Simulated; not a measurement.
# ThSi2Mn2, r2SCAN: a self-consistent calculation at fixed positions

Program: an electronic-structure code (development build), plane waves with its own PAW datasets. The cell is strained, with displaced atoms. It was generated, and needn't be a real material.

## Input

Lengths are in Å, energies in eV and positions fractional. Keys for the starting density, mixing and convergence are left out.

```yaml
crystal:
  lattice:
    - [-0.007742, 3.945526, -0.006607]
    - [3.999263, -0.007742, -0.068393]
    - [2.084997, 1.977512, -5.221753]
  atoms:
    - { symbol: Th, position: [0.996543, 0.981803, 0.998176] }
    - { symbol: Si, position: [0.429699, 0.384855, 0.194089] }
    - { symbol: Si, position: [0.621715, 0.605078, 0.791405] }
    - { symbol: Mn, position: [0.717436, 0.246381, 0.503374] }
    - { symbol: Mn, position: [0.245055, 0.769452, 0.50349] }
kpoints:
  mp_grid: { grid: [5, 5, 4], shift: [0.5, 0.0, 0.0] }
magnetization:
  spin_polarized: false
scf:
  occupations: { method: fermi_dirac }
  lower_state_search: "off"
hamiltonian:
  pseudopotentials: { kind: paw }
  xc: r2scan
basis:
  ecutwfc: 500
```

## Result

- Free energy: -22330.5007 eV per cell, -4466.1001 eV per atom (its zero depends on the PAW datasets)
- Energy extrapolated to zero smearing: -22330.3544 eV per cell
- Valence electrons: 50
- k-points at the start of the run: 51
- Spin: not polarised

Electrons near each atom are the smooth valence density's integral over a sphere (radii in Å: Th 1.40, Si 1.40, Mn 1.40). The spheres may overlap, only waves up to 11 Å⁻¹ are summed, and the values aren't ionic charges.

| Atom | Electrons |
|---|---|
| Th 1 | 8.64 |
| Si 2 | 3.99 |
| Si 3 | 4.02 |
| Mn 4 | 14.62 |
| Mn 5 | 14.62 |

Long-wave Fourier components of the smooth valence density, as its integral over the cell times exp(-iG·r), in electrons:

| h k l | d, Å | Re | Im |
|---|---|---|---|
| 0 0 1 | 5.182 | -16.7 | 0.74 |
| 0 1 1 | 3.773 | 0.79 | 0.61 |
| 1 0 1 | 3.692 | 4.74 | 0.73 |
| 0 1 0 | 3.687 | 4.42 | 0.47 |
| 1 0 0 | 3.683 | 0.57 | 0.38 |
| 1 -1 0 | 2.814 | -14.7 | -4.05 |
| 1 1 1 | 2.803 | -14.7 | -0.61 |
| 0 1 2 | 2.659 | 4.59 | 0.31 |
| 1 0 2 | 2.604 | 1.44 | -0.05 |
| 1 0 -1 | 2.595 | 4.60 | 0.16 |
| 0 0 2 | 2.591 | 20.3 | -0.86 |
| 0 1 -1 | 2.571 | 1.65 | 0.30 |
| 1 -1 -1 | 2.495 | 20.7 | 3.10 |
| 1 1 2 | 2.493 | 20.7 | 0.81 |

This state isn't known to be the ground state.
